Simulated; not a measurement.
# SnMnCo2, PBE: a self-consistent calculation at fixed positions

Program: an electronic-structure code (development build), plane waves with its own PAW datasets. The cell matches entry 1525316 of the Crystallography Open Database, at 0.997 times its volume per atom.

## Input

Lengths are in Å, energies in eV and positions fractional. Keys for the starting density, mixing and convergence are left out.

```yaml
crystal:
  lattice:
    - [0.0, 3.002158, 3.002158]
    - [3.002158, 0.0, 3.002158]
    - [3.002158, 3.002158, 0.0]
  atoms:
    - { symbol: Sn, position: [0.5, 0.5, 0.5] }
    - { symbol: Mn, position: [0.0, 0.0, 0.0] }
    - { symbol: Co, position: [0.25, 0.25, 0.25] }
    - { symbol: Co, position: [0.75, 0.75, 0.75] }
kpoints:
  mp_grid: { grid: [5, 5, 5], shift: [0.0, 0.0, 0.0] }
magnetization:
  spin_polarized: false
scf:
  occupations: { method: fermi_dirac }
  lower_state_search: "off"
hamiltonian:
  pseudopotentials: { kind: paw }
  xc: pbe
basis:
  ecutwfc: 420
```

## Result

- Free energy: -20174.0904 eV per cell, -5043.5226 eV per atom (its zero depends on the PAW datasets)
- Energy extrapolated to zero smearing: -20173.8764 eV per cell
- Valence electrons: 63
- k-points at the start of the run: 10
- Spin: not polarised

Electrons near each atom are the smooth valence density's integral over a sphere (radii in Å: Sn 1.40, Mn 1.40, Co 1.39). The spheres may overlap, only waves up to 11 Å⁻¹ are summed, and the values aren't ionic charges.

| Atom | Electrons |
|---|---|
| Sn 1 | 12.65 |
| Mn 2 | 14.62 |
| Co 3 | 16.86 |
| Co 4 | 16.86 |

Long-wave Fourier components of the smooth valence density, as its integral over the cell times exp(-iG·r), in electrons:

| h k l | d, Å | Re | Im |
|---|---|---|---|
| 0 0 1 | 3.467 | 2.16 | 0.00 |
| 0 1 0 | 3.467 | 2.16 | 0.00 |
| 1 0 0 | 3.467 | 2.16 | 0.00 |
| 1 1 1 | 3.467 | 2.16 | 0.00 |
| 0 1 1 | 3.002 | -6.71 | 0.00 |
| 1 0 1 | 3.002 | -6.71 | 0.00 |
| 1 1 0 | 3.002 | -6.71 | 0.00 |
| 0 1 -1 | 2.123 | 33.6 | 0.00 |
| 1 0 -1 | 2.123 | 33.6 | 0.00 |
| 1 1 2 | 2.123 | 33.6 | 0.00 |
| 1 2 1 | 2.123 | 33.6 | 0.00 |
| 1 -1 0 | 2.123 | 33.6 | 0.00 |
| 2 1 1 | 2.123 | 33.6 | 0.00 |
| 1 1 -1 | 1.810 | 2.15 | 0.00 |

This state isn't known to be the ground state.
